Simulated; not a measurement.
# LaSi2Ni2, PBE: a self-consistent calculation at fixed positions

Program: an electronic-structure code (development build), plane waves with its own PAW datasets. The cell is a known structure type with other elements put in, then strained and with its atoms displaced. It was generated, and needn't be a real material.

## Input

Lengths are in Å, energies in eV and positions fractional. Keys for the starting density, mixing and convergence are left out.

```yaml
crystal:
  lattice:
    - [-0.000702, 4.048274, 0.000613]
    - [4.047354, -0.000702, 0.00089]
    - [2.022209, 2.023017, -5.078228]
  atoms:
    - { symbol: La, position: [0.985274, 0.98744, 0.996003] }
    - { symbol: Si, position: [0.415887, 0.400859, 0.242515] }
    - { symbol: Si, position: [0.654043, 0.6233, 0.752398] }
    - { symbol: Ni, position: [0.75877, 0.230975, 0.496398] }
    - { symbol: Ni, position: [0.27886, 0.777142, 0.502847] }
kpoints:
  mp_grid: { grid: [5, 5, 4], shift: [0.0, 0.0, 0.0] }
magnetization:
  spin_polarized: false
scf:
  occupations: { method: fermi_dirac }
  lower_state_search: "off"
hamiltonian:
  pseudopotentials: { kind: paw }
  xc: pbe
basis:
  ecutwfc: 420
```

## Result

- Free energy: -19204.6678 eV per cell, -3840.9336 eV per atom (its zero depends on the PAW datasets)
- Energy extrapolated to zero smearing: -19204.5942 eV per cell
- Valence electrons: 55
- k-points at the start of the run: 51
- Spin: not polarised

Electrons near each atom are the smooth valence density's integral over a sphere (radii in Å: La 1.40, Si 1.40, Ni 1.38). The spheres may overlap, only waves up to 11 Å⁻¹ are summed, and the values aren't ionic charges.

| Atom | Electrons |
|---|---|
| La 1 | 8.33 |
| Si 2 | 3.60 |
| Si 3 | 3.61 |
| Ni 4 | 17.79 |
| Ni 5 | 17.78 |

Long-wave Fourier components of the smooth valence density, as its integral over the cell times exp(-iG·r), in electrons:

| h k l | d, Å | Re | Im |
|---|---|---|---|
| 0 0 1 | 5.079 | -24.7 | 0.12 |
| 1 0 0 | 3.761 | 1.11 | 1.35 |
| 0 1 0 | 3.760 | 7.15 | 0.56 |
| 1 0 1 | 3.760 | 5.56 | 0.91 |
| 0 1 1 | 3.759 | -1.77 | 0.86 |
| 1 -1 0 | 2.863 | -20.9 | 2.23 |
| 1 1 1 | 2.862 | -20.3 | 3.81 |
| 1 0 -1 | 2.598 | 4.89 | -0.13 |
| 0 1 -1 | 2.598 | 0.64 | 0.18 |
| 1 0 2 | 2.597 | 1.24 | 0.56 |
| 0 1 2 | 2.596 | 8.56 | 0.25 |
| 0 0 2 | 2.539 | 26.4 | 0.22 |
| 1 -1 1 | 2.494 | 27.2 | -2.12 |
| 1 1 0 | 2.494 | 26.6 | -3.04 |

This state isn't known to be the ground state.
